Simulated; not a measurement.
# O4AsB, PBE with spin-orbit coupling: a self-consistent calculation at fixed positions

Program: an electronic-structure code (development build), plane waves with its own PAW datasets. The cell is strained, with displaced atoms. It was generated, and needn't be a real material.

## Input

Lengths are in Å, energies in eV and positions fractional. Keys for the starting density, mixing and convergence are left out.

```yaml
crystal:
  lattice:
    - [0.007487, 4.509659, -0.004997]
    - [4.359892, 0.007487, -0.104499]
    - [2.263411, 2.262385, -3.545363]
  atoms:
    - { symbol: O, position: [0.398646, 0.286536, 0.718284] }
    - { symbol: O, position: [0.672752, 0.115571, 0.293966] }
    - { symbol: O, position: [0.843889, 0.98158, 0.739222] }
    - { symbol: O, position: [0.022381, 0.624991, 0.243568] }
    - { symbol: As, position: [0.997051, 0.031738, 0.967504] }
    - { symbol: B, position: [0.767375, 0.217602, 0.507558] }
kpoints:
  mp_grid: { grid: [5, 5, 5], shift: [0.5, 0.5, 0.5] }
magnetization:
  noncollinear: true
  spin_orbit: true
scf:
  occupations: { method: methfessel_paxton, width: 0.0218 }
hamiltonian:
  pseudopotentials: { kind: paw_fr }
  xc: pbe
basis:
  ecutwfc: 420
```

## Result

- Free energy: -7280.6790 eV per cell, -1213.4465 eV per atom (its zero depends on the PAW datasets)
- Energy extrapolated to zero smearing: -7280.6790 eV per cell
- Valence electrons: 42
- k-points at the start of the run: 63
- Spin: spinor wavefunctions, with every site's spin moment under 0.01 μB

Electrons near each atom are the smooth valence density's integral over a sphere (radii in Å: O 0.95, As 1.40, B 1.15). The spheres may overlap, only waves up to 11 Å⁻¹ are summed, and the values aren't ionic charges.

| Atom | Electrons |
|---|---|
| O 1 | 5.94 |
| O 2 | 5.82 |
| O 3 | 6.13 |
| O 4 | 5.91 |
| As 5 | 17.19 |
| B 6 | 5.02 |

Long-wave Fourier components of the smooth valence density, as its integral over the cell times exp(-iG·r), in electrons:

| h k l | d, Å | Re | Im |
|---|---|---|---|
| 1 0 1 | 3.791 | 14.3 | -3.96 |
| 1 0 0 | 3.784 | 12.5 | 6.58 |
| 0 1 1 | 3.775 | 14.1 | 7.30 |
| 0 1 0 | 3.620 | 14.8 | -7.51 |
| 0 0 1 | 3.488 | 6.61 | 2.24 |
| 1 1 1 | 3.138 | 8.39 | 0.00 |
| 1 -1 0 | 3.128 | 7.18 | 1.90 |
| 1 1 2 | 2.375 | 10.1 | -9.76 |
| 1 -1 -1 | 2.367 | 10.6 | -11.9 |
| 1 1 0 | 2.293 | 7.62 | 11.6 |
| 1 -1 1 | 2.292 | 6.60 | 14.1 |
| 2 0 1 | 2.255 | -1.40 | -0.26 |
| 0 2 1 | 2.178 | -0.32 | -0.88 |
| 0 1 2 | 2.092 | 5.16 | 4.48 |

This state isn't known to be the ground state.
